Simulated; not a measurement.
# YTaBa2O6, a composed functional: a self-consistent calculation at fixed positions

Program: an electronic-structure code (development build), plane waves with its own PAW datasets. The cell is strained, with displaced atoms. It was generated, and needn't be a real material.

## Input

Lengths are in Å, energies in eV and positions fractional. Keys for the starting density, mixing and convergence are left out.

```yaml
crystal:
  lattice:
    - [0.063662, 4.2603, 4.320727]
    - [4.221208, 0.081632, 4.302757]
    - [4.296863, 4.317985, 0.005977]
  atoms:
    - { symbol: "Y", position: [0.996176, 0.013625, 0.981313] }
    - { symbol: Ta, position: [0.483642, 0.499317, 0.512854] }
    - { symbol: Ba, position: [0.235389, 0.249536, 0.266271] }
    - { symbol: Ba, position: [0.751277, 0.733044, 0.751912] }
    - { symbol: O, position: [0.744032, 0.257281, 0.250895] }
    - { symbol: O, position: [0.26306, 0.739588, 0.254437] }
    - { symbol: O, position: [0.256307, 0.748555, 0.733825] }
    - { symbol: O, position: [0.741505, 0.242945, 0.753022] }
    - { symbol: O, position: [0.234103, 0.269398, 0.757513] }
    - { symbol: O, position: [0.747244, 0.725014, 0.25946] }
kpoints:
  mp_grid: { grid: [4, 4, 4], shift: [0.5, 0.5, 0.5] }
magnetization:
  spin_polarized: false
scf:
  occupations: { method: fermi_dirac }
  lower_state_search: "off"
hamiltonian:
  pseudopotentials: { kind: paw }
  xc: { exchange: r2scan, correlation: pbesol }
basis:
  ecutwfc: 500
```

## Result

- Free energy: -29210.6085 eV per cell, -2921.0608 eV per atom (its zero depends on the PAW datasets)
- Energy extrapolated to zero smearing: -29210.6085 eV per cell
- Valence electrons: 80
- k-points at the start of the run: 32
- Spin: not polarised

Electrons near each atom are the smooth valence density's integral over a sphere (radii in Å: Y 1.40, Ta 1.40, Ba 1.40, O 0.95). The spheres may overlap, only waves up to 11 Å⁻¹ are summed, and the values aren't ionic charges.

| Atom | Electrons |
|---|---|
| Y 1 | 9.32 |
| Ta 2 | 11.32 |
| Ba 3 | 7.34 |
| Ba 4 | 7.34 |
| O 5 | 5.74 |
| O 6 | 5.74 |
| O 7 | 5.79 |
| O 8 | 5.78 |
| O 9 | 5.77 |
| O 10 | 5.71 |

Long-wave Fourier components of the smooth valence density, as the integral over the cell of the density times exp(-iG·r), in electrons:

| h k l | d, Å | Re | Im |
|---|---|---|---|
| 1 1 1 | 4.979 | -3.17 | 0.15 |
| 0 0 1 | 4.970 | -2.87 | 1.59 |
| 1 0 0 | 4.879 | -1.58 | -0.63 |
| 0 1 0 | 4.852 | -4.18 | -0.77 |
| 1 1 0 | 4.309 | 15.6 | -1.20 |
| 1 0 1 | 4.247 | 15.5 | 2.36 |
| 0 1 1 | 4.226 | 15.5 | -0.77 |
| 1 1 2 | 3.046 | 9.49 | -0.48 |
| 2 1 1 | 3.033 | 9.51 | 1.31 |
| 1 0 -1 | 3.021 | 9.32 | 0.86 |
| 0 1 -1 | 3.016 | 9.35 | -1.77 |
| 1 2 1 | 3.012 | 9.54 | 0.88 |
| 1 -1 0 | 2.947 | 8.78 | 1.96 |
| 2 2 1 | 2.600 | -0.75 | -0.65 |

This state isn't known to be the ground state.
